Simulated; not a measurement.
# Cu2O4Ca4Br4, a composed functional: a self-consistent calculation at fixed positions

Program: an electronic-structure code (development build), plane waves with its own PAW datasets. The cell is a slab in vacuum. It was generated, and needn't be a real material.

## Input

Lengths are in Å, energies in eV and positions fractional. Keys for the starting density, mixing and convergence are left out.

```yaml
crystal:
  lattice:
    - [9.190649, 0.0, 0.0]
    - [0.85167, 3.845393, 0.0]
    - [0.0, 0.0, 20.500086]
  atoms:
    - { symbol: Cu, position: [0.075635, 0.973099, 0.138506] }
    - { symbol: Cu, position: [0.150849, 0.922178, 0.319952] }
    - { symbol: O, position: [0.073264, 0.47077, 0.134746] }
    - { symbol: O, position: [0.180003, 0.455409, 0.323391] }
    - { symbol: O, position: [0.031094, 0.986299, 0.047722] }
    - { symbol: O, position: [0.127112, 0.904379, 0.232203] }
    - { symbol: Ca, position: [0.197078, 0.378015, 0.019047] }
    - { symbol: Ca, position: [0.307536, 0.329331, 0.209641] }
    - { symbol: Ca, position: [0.845509, 0.578829, 0.052016] }
    - { symbol: Ca, position: [0.934021, 0.508844, 0.245212] }
    - { symbol: Br, position: [0.727405, 0.14717, 0.168511] }
    - { symbol: Br, position: [0.835164, 0.084033, 0.356418] }
    - { symbol: Br, position: [0.394453, 0.795023, 0.102099] }
    - { symbol: Br, position: [0.495222, 0.761369, 0.290267] }
kpoints:
  mp_grid: { grid: [2, 5, 1], shift: [0.5, 0.0, 0.0] }
magnetization:
  spin_polarized: false
scf:
  occupations: { method: fermi_dirac }
  lower_state_search: "off"
hamiltonian:
  pseudopotentials: { kind: paw }
  xc: { exchange: r2scan, correlation: pbe }
basis:
  ecutwfc: 500
```

## Result

- Free energy: -34003.8897 eV per cell, -2428.8493 eV per atom (its zero depends on the PAW datasets)
- Energy extrapolated to zero smearing: -34003.8054 eV per cell
- Valence electrons: 130
- k-points at the start of the run: 5
- Spin: not polarised

Electrons near each atom are the smooth valence density's integral over a sphere (radii in Å: Cu 1.40, O 0.95, Ca 1.40, Br 1.40). The spheres may overlap, only waves up to 11 Å⁻¹ are summed, and the values aren't ionic charges.

| Atom | Electrons |
|---|---|
| Cu 1 | 19.08 |
| Cu 2 | 18.92 |
| O 3 | 5.68 |
| O 4 | 5.59 |
| O 5 | 5.64 |
| O 6 | 5.71 |
| Ca 7 | 8.29 |
| Ca 8 | 8.35 |
| Ca 9 | 8.25 |
| Ca 10 | 8.32 |
| Br 11 | 6.10 |
| Br 12 | 6.04 |
| Br 13 | 6.15 |
| Br 14 | 6.07 |

Long-wave Fourier components of the smooth valence density, as its integral over the cell times exp(-iG·r), in electrons:

| h k l | d, Å | Re | Im |
|---|---|---|---|
| 0 0 1 | 20.500 | 36.1 | -95.0 |
| 0 0 2 | 10.250 | -30.0 | -25.0 |
| 1 0 0 | 8.973 | 48.6 | -34.6 |
| 1 0 1 | 8.220 | -10.2 | -40.4 |
| 1 0 -1 | 8.220 | 43.5 | 26.7 |
| 0 0 3 | 6.833 | 11.9 | -5.07 |
| 1 0 2 | 6.752 | -7.21 | 1.01 |
| 1 0 -2 | 6.752 | -3.80 | 25.6 |
| 1 0 3 | 5.436 | 9.62 | -16.7 |
| 1 0 -3 | 5.436 | -1.66 | 1.31 |
| 0 0 4 | 5.125 | -7.49 | -26.6 |
| 2 0 0 | 4.487 | -0.20 | -24.8 |
| 1 0 4 | 4.450 | -18.8 | -10.3 |
| 1 0 -4 | 4.450 | 1.73 | 11.4 |

This state isn't known to be the ground state.
